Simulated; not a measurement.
# AgIr, r2SCAN: a self-consistent calculation at fixed positions

Program: an electronic-structure code (development build), plane waves with its own PAW datasets. The cell is a known structure type with other elements put in, then strained and with its atoms displaced. It was generated, and needn't be a real material.

## Input

Lengths are in Å, energies in eV and positions fractional. Keys for the starting density, mixing and convergence are left out.

```yaml
crystal:
  lattice:
    - [3.303971, -0.018119, 0.03307]
    - [-0.018119, 3.304833, -0.108932]
    - [0.03307, -0.108932, 3.159856]
  atoms:
    - { symbol: Ag, position: [0.50053, 0.485915, 0.507526] }
    - { symbol: Ir, position: [0.986705, 0.9971, 0.014763] }
kpoints:
  mp_grid: { grid: [5, 6, 6], shift: [0.0, 0.0, 0.5] }
magnetization:
  spin_polarized: false
scf:
  occupations: { method: fermi_dirac }
  lower_state_search: "off"
hamiltonian:
  pseudopotentials: { kind: paw }
  xc: r2scan
basis:
  ecutwfc: 500
```

## Result

- Free energy: -19550.8113 eV per cell, -9775.4057 eV per atom (its zero depends on the PAW datasets)
- Energy extrapolated to zero smearing: -19550.7543 eV per cell
- Valence electrons: 36
- k-points at the start of the run: 90
- Spin: not polarised

Electrons near each atom are the smooth valence density's integral over a sphere (radii in Å: Ag 1.40, Ir 1.40). The spheres may overlap, only waves up to 11 Å⁻¹ are summed, and the values aren't ionic charges.

| Atom | Electrons |
|---|---|
| Ag 1 | 18.19 |
| Ir 2 | 15.68 |

Long-wave Fourier components of the smooth valence density, as its integral over the cell times exp(-iG·r), in electrons:

| h k l | d, Å | Re | Im |
|---|---|---|---|
| 1 0 0 | 3.303 | -2.66 | 0.95 |
| 0 1 0 | 3.299 | -2.56 | -0.99 |
| 0 0 1 | 3.154 | -2.68 | -0.35 |
| 0 1 -1 | 2.360 | 17.5 | 2.20 |
| 1 -1 0 | 2.346 | 17.4 | -0.45 |
| 1 1 0 | 2.323 | 17.2 | 1.59 |
| 1 0 1 | 2.304 | 17.1 | -0.57 |
| 1 0 -1 | 2.259 | 16.6 | 1.65 |
| 0 1 1 | 2.207 | 16.2 | -0.11 |
| 1 -1 1 | 1.941 | -2.52 | 0.96 |
| 1 1 -1 | 1.901 | -2.61 | -0.02 |
| 1 1 1 | 1.841 | -2.53 | -0.24 |
| 1 -1 -1 | 1.829 | -2.58 | 1.08 |
| 2 0 0 | 1.652 | 9.89 | 0.59 |

This state isn't known to be the ground state.
